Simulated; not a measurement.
# Sr4Pd4Sn2, r2SCAN: a self-consistent calculation at fixed positions

Program: an electronic-structure code (development build), plane waves with its own PAW datasets. The cell is a known structure type with other elements put in, then strained and with its atoms displaced. It was generated, and needn't be a real material.

## Input

Lengths are in Å, energies in eV and positions fractional. Keys for the starting density, mixing and convergence are left out.

```yaml
crystal:
  lattice:
    - [-0.005585, 6.096952, 0.025237]
    - [5.342401, -3.053329, 0.001609]
    - [1.978467, -0.035566, -8.167057]
  atoms:
    - { symbol: Sr, position: [0.507614, 0.703513, 0.648336] }
    - { symbol: Sr, position: [0.804956, 0.335309, 0.823407] }
    - { symbol: Sr, position: [0.508565, 0.315234, 0.355839] }
    - { symbol: Sr, position: [0.204229, 0.693623, 0.165867] }
    - { symbol: Pd, position: [0.286708, 0.254965, 0.029936] }
    - { symbol: Pd, position: [0.986333, 0.752785, 0.497609] }
    - { symbol: Pd, position: [0.758485, 0.713713, 0.011749] }
    - { symbol: Pd, position: [0.029166, 0.263171, 0.485057] }
    - { symbol: Sn, position: [0.151838, 0.005132, 0.742719] }
    - { symbol: Sn, position: [0.828548, 0.975536, 0.254385] }
kpoints:
  mp_grid: { grid: [4, 4, 3], shift: [0.0, 0.5, 0.0] }
magnetization:
  spin_polarized: false
scf:
  occupations: { method: cold, width: 0.2131 }
  lower_state_search: "off"
hamiltonian:
  pseudopotentials: { kind: paw }
  xc: r2scan
basis:
  ecutwfc: 500
```

## Result

- Free energy: -54247.6450 eV per cell, -5424.7645 eV per atom (its zero depends on the PAW datasets)
- Energy extrapolated to zero smearing: -54247.6309 eV per cell
- Valence electrons: 140
- k-points at the start of the run: 24
- Spin: not polarised

Electrons near each atom are the smooth valence density's integral over a sphere (radii in Å: Sr 1.40, Pd 1.40, Sn 1.40). The spheres may overlap, only waves up to 11 Å⁻¹ are summed, and the values aren't ionic charges.

| Atom | Electrons |
|---|---|
| Sr 1 | 8.03 |
| Sr 2 | 8.02 |
| Sr 3 | 8.07 |
| Sr 4 | 8.04 |
| Pd 5 | 17.21 |
| Pd 6 | 17.34 |
| Pd 7 | 17.27 |
| Pd 8 | 17.30 |
| Sn 9 | 12.30 |
| Sn 10 | 12.33 |

Long-wave Fourier components of the smooth valence density, as its integral over the cell times exp(-iG·r), in electrons:

| h k l | d, Å | Re | Im |
|---|---|---|---|
| 0 0 1 | 8.172 | -3.50 | -5.89 |
| 1 0 0 | 5.258 | 30.1 | 0.23 |
| 1 -1 0 | 5.257 | 37.8 | -8.33 |
| 0 1 0 | 5.193 | 6.34 | 1.89 |
| 0 1 1 | 4.934 | -3.86 | 0.37 |
| 1 -1 -1 | 4.697 | 6.99 | -3.02 |
| 1 0 1 | 4.663 | -17.1 | 1.74 |
| 1 0 -1 | 4.215 | -27.1 | 0.86 |
| 1 -1 1 | 4.190 | 24.6 | -10.8 |
| 0 0 2 | 4.086 | 24.9 | -5.01 |
| 0 1 -1 | 3.983 | -2.97 | 0.14 |
| 0 1 2 | 3.651 | -1.82 | -1.60 |
| 1 -1 -2 | 3.441 | 14.2 | -0.19 |
| 1 0 2 | 3.415 | 2.66 | 2.12 |

This state isn't known to be the ground state.
